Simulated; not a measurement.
# Ge2Fe4O7, r2SCAN: a self-consistent calculation at fixed positions

Program: an electronic-structure code (development build), plane waves with its own PAW datasets. The cell is a crystal's, with a point defect. It was generated, and needn't be a real material.

## Input

Lengths are in Å, energies in eV and positions fractional. Keys for the starting density, mixing and convergence are left out.

```yaml
crystal:
  lattice:
    - [-0.004216, 4.112866, 4.122693]
    - [4.114867, 0.004444, 4.114034]
    - [4.119086, 4.108425, 0.000225]
  atoms:
    - { symbol: Ge, position: [0.148259, 0.108568, 0.094679] }
    - { symbol: Ge, position: [0.888678, 0.886609, 0.868022] }
    - { symbol: Fe, position: [0.517566, 0.464968, 0.482105] }
    - { symbol: Fe, position: [0.031423, 0.541308, 0.505618] }
    - { symbol: Fe, position: [0.564649, 0.481749, 0.998924] }
    - { symbol: Fe, position: [0.474408, 0.991503, 0.469272] }
    - { symbol: O, position: [0.243309, 0.272746, 0.205035] }
    - { symbol: O, position: [0.259319, 0.747536, 0.793315] }
    - { symbol: O, position: [0.777708, 0.236494, 0.752447] }
    - { symbol: O, position: [0.796116, 0.294363, 0.1848] }
    - { symbol: O, position: [0.773917, 0.75372, 0.730419] }
    - { symbol: O, position: [0.261989, 0.768773, 0.231358] }
    - { symbol: O, position: [0.761604, 0.738053, 0.242731] }
kpoints:
  mp_grid: { grid: [4, 4, 4], shift: [0.0, 0.0, 0.0] }
magnetization:
  spin_polarized: false
scf:
  occupations: { method: tetrahedron }
  lower_state_search: "off"
hamiltonian:
  pseudopotentials: { kind: paw }
  xc: r2scan
basis:
  ecutwfc: 500
```

## Result

- Free energy: -30519.2529 eV per cell, -2347.6348 eV per atom (its zero depends on the PAW datasets)
- Valence electrons: 134
- k-points at the start of the run: 36
- Spin: not polarised

Electrons near each atom are the smooth valence density's integral over a sphere (radii in Å: Ge 1.40, Fe 1.40, O 0.95). The spheres may overlap, only waves up to 11 Å⁻¹ are summed, and the values aren't ionic charges.

| Atom | Electrons |
|---|---|
| Ge 1 | 14.98 |
| Ge 2 | 14.94 |
| Fe 3 | 15.56 |
| Fe 4 | 16.04 |
| Fe 5 | 16.47 |
| Fe 6 | 15.68 |
| O 7 | 5.74 |
| O 8 | 5.76 |
| O 9 | 5.85 |
| O 10 | 5.95 |
| O 11 | 5.81 |
| O 12 | 5.95 |
| O 13 | 5.76 |

Long-wave Fourier components of the smooth valence density, as its integral over the cell times exp(-iG·r), in electrons:

| h k l | d, Å | Re | Im |
|---|---|---|---|
| 1 0 0 | 4.758 | -7.40 | 4.98 |
| 1 1 1 | 4.752 | 9.82 | -3.15 |
| 0 0 1 | 4.752 | -4.28 | -6.39 |
| 0 1 0 | 4.745 | -10.4 | 5.34 |
| 0 1 1 | 4.119 | -2.12 | -3.45 |
| 1 1 0 | 4.118 | 6.41 | -2.53 |
| 1 0 1 | 4.108 | -3.38 | 10.7 |
| 1 0 -1 | 2.915 | 23.9 | -2.18 |
| 2 1 1 | 2.912 | -13.2 | -4.34 |
| 1 2 1 | 2.909 | -12.4 | 20.4 |
| 1 1 2 | 2.909 | -19.5 | 1.93 |
| 1 -1 0 | 2.909 | 12.0 | -12.7 |
| 0 1 -1 | 2.905 | 21.2 | -6.44 |
| 2 1 0 | 2.486 | -26.8 | 14.0 |

This state isn't known to be the ground state.
